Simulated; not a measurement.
# Na2Mn2Br6, PBE: a self-consistent calculation at fixed positions

Program: an electronic-structure code (development build), plane waves with its own PAW datasets. The cell is a known structure type with other elements put in, at an estimated volume. It was generated, and needn't be a real material.

## Input

Lengths are in Å, energies in eV and positions fractional. Keys for the starting density, mixing and convergence are left out.

```yaml
crystal:
  lattice:
    - [6.942431, 0.0, 0.0]
    - [-3.471215, 6.012328, 0.0]
    - [-3.471215, 2.004109, 6.540063]
  atoms:
    - { symbol: Na, position: [0.1449, 0.8551, 0.4347] }
    - { symbol: Na, position: [0.8551, 0.1449, 0.5653] }
    - { symbol: Mn, position: [0.3407, 0.6593, 0.0221] }
    - { symbol: Mn, position: [0.6593, 0.3407, 0.9779] }
    - { symbol: Br, position: [0.449, 0.9328, 0.2331] }
    - { symbol: Br, position: [0.0672, 0.2831, 0.2331] }
    - { symbol: Br, position: [0.7169, 0.551, 0.2331] }
    - { symbol: Br, position: [0.551, 0.0672, 0.7669] }
    - { symbol: Br, position: [0.9328, 0.7169, 0.7669] }
    - { symbol: Br, position: [0.2831, 0.449, 0.7669] }
kpoints:
  mp_grid: { grid: [3, 3, 3], shift: [0.0, 0.0, 0.5] }
magnetization:
  spin_polarized: false
scf:
  occupations: { method: methfessel_paxton, width: 0.0803 }
  lower_state_search: "off"
hamiltonian:
  pseudopotentials: { kind: paw }
  xc: pbe
basis:
  ecutwfc: 420
```

## Result

- Free energy: -27474.6735 eV per cell, -2747.4673 eV per atom (its zero depends on the PAW datasets)
- Energy extrapolated to zero smearing: -27474.6646 eV per cell
- Valence electrons: 90
- k-points at the start of the run: 6
- Spin: not polarised

Electrons near each atom are the smooth valence density's integral over a sphere (radii in Å: Na 1.40, Mn 1.40, Br 1.40). The spheres may overlap, only waves up to 11 Å⁻¹ are summed, and the values aren't ionic charges.

| Atom | Electrons |
|---|---|
| Na 1 | 8.24 |
| Na 2 | 8.24 |
| Mn 3 | 13.99 |
| Mn 4 | 13.99 |
| Br 5 | 6.07 |
| Br 6 | 6.07 |
| Br 7 | 6.07 |
| Br 8 | 6.07 |
| Br 9 | 6.07 |
| Br 10 | 6.07 |

Long-wave Fourier components of the smooth valence density, as its integral over the cell times exp(-iG·r), in electrons:

| h k l | d, Å | Re | Im |
|---|---|---|---|
| 0 0 1 | 6.540 | 15.8 | 0.00 |
| 0 1 0 | 5.748 | -7.24 | 0.00 |
| 1 0 0 | 5.748 | -7.24 | 0.00 |
| 1 -1 -1 | 5.748 | -7.24 | 0.00 |
| 0 1 1 | 5.126 | -17.4 | 0.00 |
| 1 0 -1 | 5.126 | -17.4 | 0.00 |
| 1 -1 0 | 5.126 | -17.4 | 0.00 |
| 1 0 1 | 3.801 | -25.9 | 0.00 |
| 1 -1 -2 | 3.801 | -25.9 | 0.00 |
| 0 1 -1 | 3.801 | -25.9 | 0.00 |
| 1 -2 -1 | 3.471 | 26.0 | 0.00 |
| 1 1 0 | 3.471 | 26.0 | 0.00 |
| 2 -1 -1 | 3.471 | 26.0 | 0.00 |
| 0 1 2 | 3.286 | -7.23 | 0.00 |

This state isn't known to be the ground state.
